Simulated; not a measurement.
# MgF, PBE: a self-consistent calculation at fixed positions

Program: an electronic-structure code (development build), plane waves with its own PAW datasets. The cell is a known structure type with other elements put in, at an estimated volume. It was generated, and needn't be a real material.

## Input

Lengths are in Å, energies in eV and positions fractional. Keys for the starting density, mixing and convergence are left out.

```yaml
crystal:
  lattice:
    - [3.284279, 0.0, 0.0]
    - [0.0, 3.284279, 0.0]
    - [0.0, 0.0, 3.284279]
  atoms:
    - { symbol: Mg, position: [0.0, 0.0, 0.0] }
    - { symbol: F, position: [0.5, 0.5, 0.5] }
kpoints:
  mp_grid: { grid: [6, 6, 6], shift: [0.5, 0.5, 0.5] }
magnetization:
  spin_polarized: false
scf:
  occupations: { method: fermi_dirac }
  lower_state_search: "off"
hamiltonian:
  pseudopotentials: { kind: paw }
  xc: pbe
basis:
  ecutwfc: 420
```

## Result

- Free energy: -2732.3261 eV per cell, -1366.1631 eV per atom (its zero depends on the PAW datasets)
- Energy extrapolated to zero smearing: -2732.3091 eV per cell
- Valence electrons: 17
- k-points at the start of the run: 10
- Spin: not polarised

Electrons near each atom are the smooth valence density's integral over a sphere (radii in Å: Mg 1.40, F 0.96). The spheres may overlap, only waves up to 11 Å⁻¹ are summed, and the values aren't ionic charges.

| Atom | Electrons |
|---|---|
| Mg 1 | 8.59 |
| F 2 | 6.60 |

Long-wave Fourier components of the smooth valence density, as its integral over the cell times exp(-iG·r), in electrons:

| h k l | d, Å | Re | Im |
|---|---|---|---|
| 0 0 1 | 3.284 | 1.51 | 0.00 |
| 0 1 0 | 3.284 | 1.51 | 0.00 |
| 1 0 0 | 3.284 | 1.51 | 0.00 |
| 0 1 1 | 2.322 | 10.9 | 0.00 |
| 0 1 -1 | 2.322 | 10.9 | 0.00 |
| 1 0 1 | 2.322 | 10.9 | 0.00 |
| 1 0 -1 | 2.322 | 10.9 | 0.00 |
| 1 1 0 | 2.322 | 10.9 | 0.00 |
| 1 -1 0 | 2.322 | 10.9 | 0.00 |
| 1 1 1 | 1.896 | 1.92 | 0.00 |
| 1 1 -1 | 1.896 | 1.92 | 0.00 |
| 1 -1 1 | 1.896 | 1.92 | 0.00 |
| 1 -1 -1 | 1.896 | 1.92 | 0.00 |
| 0 0 2 | 1.642 | 8.05 | 0.00 |

This state isn't known to be the ground state.
